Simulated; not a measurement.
# TiAuF6, r2SCAN: a self-consistent calculation at fixed positions

Program: an electronic-structure code (development build), plane waves with its own PAW datasets. The cell is a known structure type with other elements put in, at an estimated volume. It was generated, and needn't be a real material.

## Input

Lengths are in Å, energies in eV and positions fractional. Keys for the starting density, mixing and convergence are left out.

```yaml
crystal:
  lattice:
    - [3.53704168, 2.04211303, 2.30108681]
    - [-3.53704168, 2.04211303, 2.30108681]
    - [0.0, -4.08422605, 2.30108681]
  atoms:
    - { symbol: Ti, position: [0.5, 0.5001, 0.5] }
    - { symbol: Au, position: [0.0, 0.0, 0.0] }
    - { symbol: F, position: [0.2787, 0.2787, 0.9493] }
    - { symbol: F, position: [0.9493, 0.2787, 0.2787] }
    - { symbol: F, position: [0.2787, 0.9493, 0.2787] }
    - { symbol: F, position: [0.0507, 0.7213, 0.7213] }
    - { symbol: F, position: [0.7213, 0.7213, 0.0507] }
    - { symbol: F, position: [0.7213, 0.0507, 0.7213] }
kpoints:
  mp_grid: { grid: [4, 4, 4], shift: [0.0, 0.0, 0.0] }
magnetization:
  spin_polarized: true
scf:
  occupations: { method: cold, width: 0.0211 }
hamiltonian:
  pseudopotentials: { kind: paw }
  xc: r2scan
basis:
  ecutwfc: 500
```

## Result

- Free energy: -20517.1611 eV per cell, -2564.6451 eV per atom (its zero depends on the PAW datasets)
- Energy extrapolated to zero smearing: -20517.1610 eV per cell
- Valence electrons: 73
- k-points at the start of the run: 24
- Spin: collinear
- Total spin moment of the cell: about 3.0 μB

Electrons near each atom are the smooth valence density's integral over a sphere (radii in Å: Ti 1.40, Au 1.40, F 0.96). The spheres may overlap, only waves up to 11 Å⁻¹ are summed, and the values aren't ionic charges. The spin moments are the program's own, from other spheres that don't overlap.

| Atom | Electrons | Spin moment, μB |
|---|---|---|
| Ti 1 | 10.25 | 1.84 |
| Au 2 | 20.54 | 0.38 |
| F 3 | 6.87 | 0.05 |
| F 4 | 6.87 | 0.05 |
| F 5 | 6.87 | 0.05 |
| F 6 | 6.87 | 0.05 |
| F 7 | 6.87 | 0.05 |
| F 8 | 6.87 | 0.05 |

Long-wave Fourier components of the smooth valence density, as its integral over the cell times exp(-iG·r), in electrons:

| h k l | d, Å | Re | Im |
|---|---|---|---|
| 0 0 1 | 4.582 | 13.1 | 0.00 |
| 1 0 0 | 4.582 | 13.1 | 0.00 |
| 0 1 0 | 4.582 | 13.1 | 0.01 |
| 1 0 -1 | 3.537 | 21.4 | 0.00 |
| 0 1 -1 | 3.537 | 21.4 | -0.01 |
| 1 -1 0 | 3.537 | 21.4 | 0.01 |
| 1 1 0 | 3.007 | 11.5 | 0.00 |
| 0 1 1 | 3.007 | 11.5 | 0.00 |
| 1 0 1 | 3.007 | 11.5 | 0.00 |
| 1 1 -1 | 2.800 | 15.5 | 0.00 |
| 1 -1 -1 | 2.800 | 15.5 | 0.00 |
| 1 -1 1 | 2.800 | 15.5 | 0.00 |
| 1 1 1 | 2.301 | -24.6 | 0.00 |
| 0 0 2 | 2.291 | 4.72 | 0.00 |

This state isn't known to be the ground state.
